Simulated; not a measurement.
# Eu2Ga, PBE: a self-consistent calculation at fixed positions

Program: an electronic-structure code (development build), plane waves with its own PAW datasets. The cell is a known structure type with other elements put in, at an estimated volume. It was generated, and needn't be a real material.

## Input

Lengths are in Å, energies in eV and positions fractional. Keys for the starting density, mixing and convergence are left out.

```yaml
crystal:
  lattice:
    - [0.0, 3.31618971, 3.31618971]
    - [3.31618971, 0.0, 3.31618971]
    - [3.31618971, 3.31618971, 0.0]
  atoms:
    - { symbol: Eu, position: [0.25, 0.25, 0.25], spin: 7, spin_axis: [1.0, 0.0, 0.0] }
    - { symbol: Eu, position: [0.75, 0.75, 0.75], spin: 7, spin_axis: [1.0, 0.0, 0.0] }
    - { symbol: Ga, position: [0.0, 0.0, 0.0] }
kpoints:
  mp_grid: { grid: [5, 5, 5], shift: [0.0, 0.0, 0.0] }
magnetization:
  noncollinear: true
  spin_orbit: false
  spin_spiral: { q: [0.0, 0.0, 0.0] }
scf:
  occupations: { method: methfessel_paxton, width: 0.0271 }
hamiltonian:
  pseudopotentials: { kind: paw }
  xc: pbe
basis:
  ecutwfc: 420
```

## Result

- Free energy: -21315.4108 eV per cell, -7105.1369 eV per atom (its zero depends on the PAW datasets)
- Energy extrapolated to zero smearing: -21315.4106 eV per cell
- Valence electrons: 47
- k-points at the start of the run: 10
- Spin: spinor wavefunctions

Electrons near each atom are the smooth valence density's integral over a sphere (radii in Å: Eu 1.40, Ga 1.40). The spheres may overlap, only waves up to 11 Å⁻¹ are summed, and the values aren't ionic charges. The spin moments are the program's own, under a smooth weight round each atom that overlaps its neighbours', so an atom can show some of a neighbour's spin and they needn't add up to the total. Each is in the spiral's frame at its atom.

| Atom | Electrons | Spin moment (x, y, z), μB |
|---|---|---|
| Eu 1 | 14.96 | 6.34, 0.00, 0.00 |
| Eu 2 | 14.96 | 6.34, 0.00, 0.00 |
| Ga 3 | 12.44 | -0.02, 0.00, 0.00 |

Long-wave Fourier components of the smooth valence density, as its integral over the cell times exp(-iG·r), in electrons:

| h k l | d, Å | Re | Im |
|---|---|---|---|
| 0 0 1 | 3.829 | 10.3 | 0.00 |
| 0 1 0 | 3.829 | 10.3 | 0.00 |
| 1 0 0 | 3.829 | 10.3 | 0.00 |
| 1 1 1 | 3.829 | 10.3 | 0.00 |
| 0 1 1 | 3.316 | -11.4 | 0.00 |
| 1 0 1 | 3.316 | -11.4 | 0.00 |
| 1 1 0 | 3.316 | -11.4 | 0.00 |
| 0 1 -1 | 2.345 | 22.7 | 0.00 |
| 1 0 -1 | 2.345 | 22.7 | 0.00 |
| 1 1 2 | 2.345 | 22.7 | 0.00 |
| 1 2 1 | 2.345 | 22.7 | 0.00 |
| 1 -1 0 | 2.345 | 22.7 | 0.00 |
| 2 1 1 | 2.345 | 22.7 | 0.00 |
| 0 1 2 | 2.000 | 6.80 | 0.00 |

This state isn't known to be the ground state.
